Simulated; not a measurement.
# La7, a composed functional: a self-consistent calculation at fixed positions

Program: an electronic-structure code (development build), plane waves with its own PAW datasets. The system is an isolated atom, molecule or cluster in a periodic box.

## Input

Lengths are in Å, energies in eV and positions fractional. Keys for the starting density, mixing and convergence are left out.

```yaml
crystal:
  lattice:
    - [16.127121, 0.0, 0.0]
    - [0.0, 14.890934, 0.0]
    - [0.0, 0.0, 14.056995]
  atoms:
    - { symbol: La, position: [0.490590977, 0.498322497, 0.535339758] }
    - { symbol: La, position: [0.289165651, 0.502559306, 0.519599347] }
    - { symbol: La, position: [0.612973611, 0.504903059, 0.331750109] }
    - { symbol: La, position: [0.48912195, 0.686828938, 0.668249891] }
    - { symbol: La, position: [0.389409029, 0.680679987, 0.455905366] }
    - { symbol: La, position: [0.710834349, 0.502292961, 0.548750023] }
    - { symbol: La, position: [0.289769125, 0.313171062, 0.384965039] }
kpoints:
  mp_grid: { grid: [1, 1, 1], shift: [0.0, 0.0, 0.0] }
magnetization:
  spin_polarized: true
scf:
  occupations: { method: fermi_dirac, width: 0.0192 }
hamiltonian:
  pseudopotentials: { kind: paw }
  xc: { exchange: b88, correlation: pbe }
basis:
  ecutwfc: 420
```

## Result

- Free energy: -43906.7301 eV per cell, -6272.3900 eV per atom (its zero depends on the PAW datasets)
- Energy extrapolated to zero smearing: -43906.7293 eV per cell
- Valence electrons: 77
- k-points at the start of the run: 1
- Spin: collinear
- Total spin moment of the cell: about 5.0 μB

Electrons near each atom are the smooth valence density's integral over a sphere (radii in Å: La 1.40). The spheres may overlap, only waves up to 11 Å⁻¹ are summed, and the values aren't ionic charges. The spin moments are the program's own, from other spheres that don't overlap.

| Atom | Electrons | Spin moment, μB |
|---|---|---|
| La 1 | 8.34 | 0.07 |
| La 2 | 8.31 | 0.10 |
| La 3 | 8.19 | 0.61 |
| La 4 | 8.20 | 0.13 |
| La 5 | 8.27 | -0.09 |
| La 6 | 8.21 | 0.72 |
| La 7 | 8.17 | 0.72 |

Long-wave Fourier components of the smooth valence density, as its integral over the cell times exp(-iG·r), in electrons:

| h k l | d, Å | Re | Im |
|---|---|---|---|
| 1 0 0 | 16.127 | -45.0 | -11.5 |
| 0 1 0 | 14.891 | -54.5 | 10.1 |
| 0 0 1 | 14.057 | -58.5 | -3.05 |
| 1 1 0 | 10.940 | 28.2 | -13.2 |
| 1 -1 0 | 10.940 | 33.5 | 15.1 |
| 1 0 1 | 10.597 | 29.2 | 9.91 |
| 1 0 -1 | 10.597 | 36.0 | 13.1 |
| 0 1 1 | 10.222 | 31.5 | -4.02 |
| 0 1 -1 | 10.222 | 54.0 | -9.34 |
| 1 1 1 | 8.634 | -16.2 | 9.26 |
| 1 1 -1 | 8.634 | -28.3 | 2.63 |
| 1 -1 1 | 8.634 | -31.9 | -18.6 |
| 1 -1 -1 | 8.634 | -16.0 | -6.44 |
| 2 0 0 | 8.064 | -2.67 | 6.85 |

A later search on this cell and these settings reached a state 7.2 meV per atom lower, so the state above isn't the ground state.
